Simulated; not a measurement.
# Li2As2Se4Pb4O2F2Cl2, PBE: a self-consistent calculation at fixed positions

Program: an electronic-structure code (development build), plane waves with its own PAW datasets. The cell is a stack of two films. It was generated, and needn't be a real material.

## Input

Lengths are in Å, energies in eV and positions fractional. Keys for the starting density, mixing and convergence are left out.

```yaml
crystal:
  lattice:
    - [5.708282, 0.01456, 0.008468]
    - [-0.119036, 5.680442, -0.00752]
    - [0.018781, -0.016253, 12.634695]
  atoms:
    - { symbol: Li, position: [0.136974, 0.303693, 0.11996] }
    - { symbol: Li, position: [0.691676, 0.186835, 0.305908] }
    - { symbol: As, position: [0.683089, 0.721907, 0.081937] }
    - { symbol: As, position: [0.164924, 0.776378, 0.345165] }
    - { symbol: Se, position: [0.156056, 0.758952, 0.106988] }
    - { symbol: Se, position: [0.681514, 0.7346, 0.324285] }
    - { symbol: Se, position: [0.694033, 0.285446, 0.106434] }
    - { symbol: Se, position: [0.137079, 0.209669, 0.321612] }
    - { symbol: Pb, position: [0.386261, 0.570845, 0.695457] }
    - { symbol: Pb, position: [0.830616, 0.064474, 0.691911] }
    - { symbol: Pb, position: [0.391396, 0.063255, 0.908545] }
    - { symbol: Pb, position: [0.835534, 0.570607, 0.913549] }
    - { symbol: O, position: [0.608598, 0.82183, 0.803824] }
    - { symbol: O, position: [0.615477, 0.316963, 0.80243] }
    - { symbol: F, position: [0.101256, 0.81915, 0.805258] }
    - { symbol: F, position: [0.113669, 0.309574, 0.80208] }
    - { symbol: Cl, position: [0.385033, 0.070233, 0.545812] }
    - { symbol: Cl, position: [0.839025, 0.568958, 0.549611] }
kpoints:
  mp_grid: { grid: [3, 3, 2], shift: [0.5, 0.5, 0.0] }
magnetization:
  spin_polarized: false
scf:
  occupations: { method: fermi_dirac }
  lower_state_search: "off"
hamiltonian:
  pseudopotentials: { kind: paw }
  xc: pbe
basis:
  ecutwfc: 420
```

## Result

- Free energy: -84538.7691 eV per cell, -4696.5983 eV per atom (its zero depends on the PAW datasets)
- Energy extrapolated to zero smearing: -84538.7093 eV per cell
- Valence electrons: 196
- k-points at the start of the run: 10
- Spin: not polarised

Electrons near each atom are the smooth valence density's integral over a sphere (radii in Å: Li 1.40, As 1.40, Se 1.40, Pb 1.40, O 0.95, F 0.96, Cl 1.28). The spheres may overlap, only waves up to 11 Å⁻¹ are summed, and the values aren't ionic charges.

| Atom | Electrons |
|---|---|
| Li 1 | 2.67 |
| Li 2 | 2.62 |
| As 3 | 13.92 |
| As 4 | 13.52 |
| Se 5 | 14.86 |
| Se 6 | 14.75 |
| Se 7 | 15.01 |
| Se 8 | 14.92 |
| Pb 9 | 11.82 |
| Pb 10 | 11.83 |
| Pb 11 | 11.91 |
| Pb 12 | 12.00 |
| O 13 | 5.62 |
| O 14 | 5.60 |
| F 15 | 6.68 |
| F 16 | 6.67 |
| Cl 17 | 6.13 |
| Cl 18 | 6.12 |

Long-wave Fourier components of the smooth valence density, as its integral over the cell times exp(-iG·r), in electrons:

| h k l | d, Å | Re | Im |
|---|---|---|---|
| 0 0 1 | 12.635 | 25.0 | -3.72 |
| 0 0 2 | 6.317 | -27.6 | 9.03 |
| 1 0 0 | 5.707 | 2.79 | 10.0 |
| 0 1 0 | 5.681 | 0.76 | 22.3 |
| 1 0 1 | 5.207 | -8.00 | 3.21 |
| 1 0 -1 | 5.196 | -2.88 | 25.4 |
| 0 1 -1 | 5.186 | -19.8 | 4.15 |
| 0 1 1 | 5.176 | 6.25 | 2.80 |
| 1 0 2 | 4.241 | 10.1 | 16.6 |
| 0 1 -2 | 4.229 | -2.80 | -5.54 |
| 1 0 -2 | 4.229 | -22.9 | 0.57 |
| 0 1 2 | 4.219 | -6.69 | 12.7 |
| 0 0 3 | 4.212 | 15.9 | -27.8 |
| 1 -1 0 | 4.064 | 1.26 | -16.8 |

This state isn't known to be the ground state.
